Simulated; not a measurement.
# Bi2YIO4, a composed functional: a self-consistent calculation at fixed positions

Program: an electronic-structure code (development build), plane waves with its own PAW datasets. The cell is strained, with displaced atoms. It was generated, and needn't be a real material.

## Input

Lengths are in Å, energies in eV and positions fractional. Keys for the starting density, mixing and convergence are left out.

```yaml
crystal:
  lattice:
    - [3.801028, 0.048408, -0.066435]
    - [0.048408, 3.709429, 0.033327]
    - [-0.162812, 0.081675, 9.647646]
  atoms:
    - { symbol: Bi, position: [0.525885, 0.523818, 0.74106] }
    - { symbol: Bi, position: [0.464819, 0.579045, 0.248895] }
    - { symbol: "Y", position: [0.958803, 0.042235, 0.972439] }
    - { symbol: I, position: [0.09011, 0.970042, 0.511135] }
    - { symbol: O, position: [0.484337, 0.085307, 0.851505] }
    - { symbol: O, position: [0.038135, 0.527514, 0.844729] }
    - { symbol: O, position: [0.543089, 0.924323, 0.122705] }
    - { symbol: O, position: [0.970806, 0.462203, 0.145678] }
kpoints:
  mp_grid: { grid: [5, 5, 2], shift: [0.0, 0.0, 0.5] }
magnetization:
  spin_polarized: false
scf:
  occupations: { method: fermi_dirac }
  lower_state_search: "off"
hamiltonian:
  pseudopotentials: { kind: paw }
  xc: { exchange: slater, correlation: pbe }
basis:
  ecutwfc: 420
```

## Result

- Free energy: -37165.4714 eV per cell, -4645.6839 eV per atom (its zero depends on the PAW datasets)
- Energy extrapolated to zero smearing: -37165.4713 eV per cell
- Valence electrons: 82
- k-points at the start of the run: 25
- Spin: not polarised

Electrons near each atom are the smooth valence density's integral over a sphere (radii in Å: Bi 1.40, Y 1.40, I 1.40, O 0.95). The spheres may overlap, only waves up to 11 Å⁻¹ are summed, and the values aren't ionic charges.

| Atom | Electrons |
|---|---|
| Bi 1 | 13.12 |
| Bi 2 | 13.33 |
| Y 3 | 9.21 |
| I 4 | 15.08 |
| O 5 | 5.80 |
| O 6 | 5.74 |
| O 7 | 5.82 |
| O 8 | 5.63 |

Long-wave Fourier components of the smooth valence density, as the integral over the cell of the density times exp(-iG·r), in electrons:

| h k l | d, Å | Re | Im |
|---|---|---|---|
| 0 0 1 | 9.642 | 7.71 | 3.61 |
| 0 0 2 | 4.821 | -6.23 | -1.16 |
| 1 0 0 | 3.798 | -2.33 | -4.72 |
| 0 1 0 | 3.708 | -0.81 | 5.82 |
| 1 0 -1 | 3.577 | -3.48 | 7.08 |
| 1 0 1 | 3.493 | -4.14 | 9.22 |
| 0 1 1 | 3.482 | 0.25 | -2.87 |
| 0 1 -1 | 3.440 | -9.49 | -4.85 |
| 0 0 3 | 3.214 | -20.6 | 2.48 |
| 1 0 -2 | 3.035 | 25.0 | -4.69 |
| 0 1 2 | 2.965 | 34.1 | -2.47 |
| 1 0 2 | 2.934 | 28.7 | -1.96 |
| 0 1 -2 | 2.914 | 26.7 | -4.46 |
| 1 1 0 | 2.689 | 10.9 | -6.52 |

This state isn't known to be the ground state.
